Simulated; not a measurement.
# Ce4Pd4Pb2, PBE: a self-consistent calculation at fixed positions

Program: an electronic-structure code (development build), plane waves with its own PAW datasets. The cell is strained, with displaced atoms. It was generated, and needn't be a real material.

## Input

Lengths are in Å, energies in eV and positions fractional. Keys for the starting density, mixing and convergence are left out.

```yaml
crystal:
  lattice:
    - [7.837326, -0.16613, 0.113689]
    - [-0.16613, 7.950849, -0.07874]
    - [0.055567, -0.038485, 3.906903]
  atoms:
    - { symbol: Ce, position: [0.169077, 0.679428, 0.486867] }
    - { symbol: Ce, position: [0.327388, 0.180203, 0.508791] }
    - { symbol: Ce, position: [0.830601, 0.331967, 0.494727] }
    - { symbol: Ce, position: [0.682852, 0.809321, 0.489441] }
    - { symbol: Pd, position: [0.375154, 0.8678, 0.014347] }
    - { symbol: Pd, position: [0.131947, 0.37492, 0.023802] }
    - { symbol: Pd, position: [0.633319, 0.122093, 0.001448] }
    - { symbol: Pd, position: [0.878907, 0.61424, 0.00341] }
    - { symbol: Pb, position: [0.997278, 0.001013, 0.982177] }
    - { symbol: Pb, position: [0.503112, 0.502305, 0.979962] }
kpoints:
  mp_grid: { grid: [3, 3, 5], shift: [0.5, 0.0, 0.0] }
magnetization:
  spin_polarized: false
scf:
  occupations: { method: fermi_dirac }
  lower_state_search: "off"
hamiltonian:
  pseudopotentials: { kind: paw }
  xc: pbe
basis:
  ecutwfc: 420
```

## Result

- Free energy: -78013.9951 eV per cell, -7801.3995 eV per atom (its zero depends on the PAW datasets)
- Energy extrapolated to zero smearing: -78013.5803 eV per cell
- Valence electrons: 148
- k-points at the start of the run: 23
- Spin: not polarised

Electrons near each atom are the smooth valence density's integral over a sphere (radii in Å: Ce 1.40, Pd 1.40, Pb 1.40). The spheres may overlap, only waves up to 11 Å⁻¹ are summed, and the values aren't ionic charges.

| Atom | Electrons |
|---|---|
| Ce 1 | 9.36 |
| Ce 2 | 9.32 |
| Ce 3 | 9.36 |
| Ce 4 | 9.33 |
| Pd 5 | 17.31 |
| Pd 6 | 17.35 |
| Pd 7 | 17.29 |
| Pd 8 | 17.39 |
| Pb 9 | 12.09 |
| Pb 10 | 12.11 |

Long-wave Fourier components of the smooth valence density, as its integral over the cell times exp(-iG·r), in electrons:

| h k l | d, Å | Re | Im |
|---|---|---|---|
| 0 1 0 | 7.944 | -2.48 | 0.61 |
| 1 0 0 | 7.830 | 1.36 | 0.57 |
| 1 -1 0 | 5.697 | -15.6 | 0.70 |
| 1 1 0 | 5.464 | -15.2 | -0.60 |
| 0 2 0 | 3.972 | 3.40 | -0.37 |
| 2 0 0 | 3.915 | 1.99 | 0.56 |
| 0 0 1 | 3.905 | 47.7 | -2.34 |
| 1 -2 0 | 3.603 | -19.6 | 2.92 |
| 2 -1 0 | 3.571 | 18.7 | -1.94 |
| 1 0 1 | 3.534 | -1.97 | -0.93 |
| 0 1 -1 | 3.531 | -0.49 | -1.17 |
| 1 2 0 | 3.484 | 23.7 | 2.52 |
| 0 1 1 | 3.479 | 0.51 | 0.61 |
| 1 0 -1 | 3.456 | 1.32 | 1.16 |

This state isn't known to be the ground state.
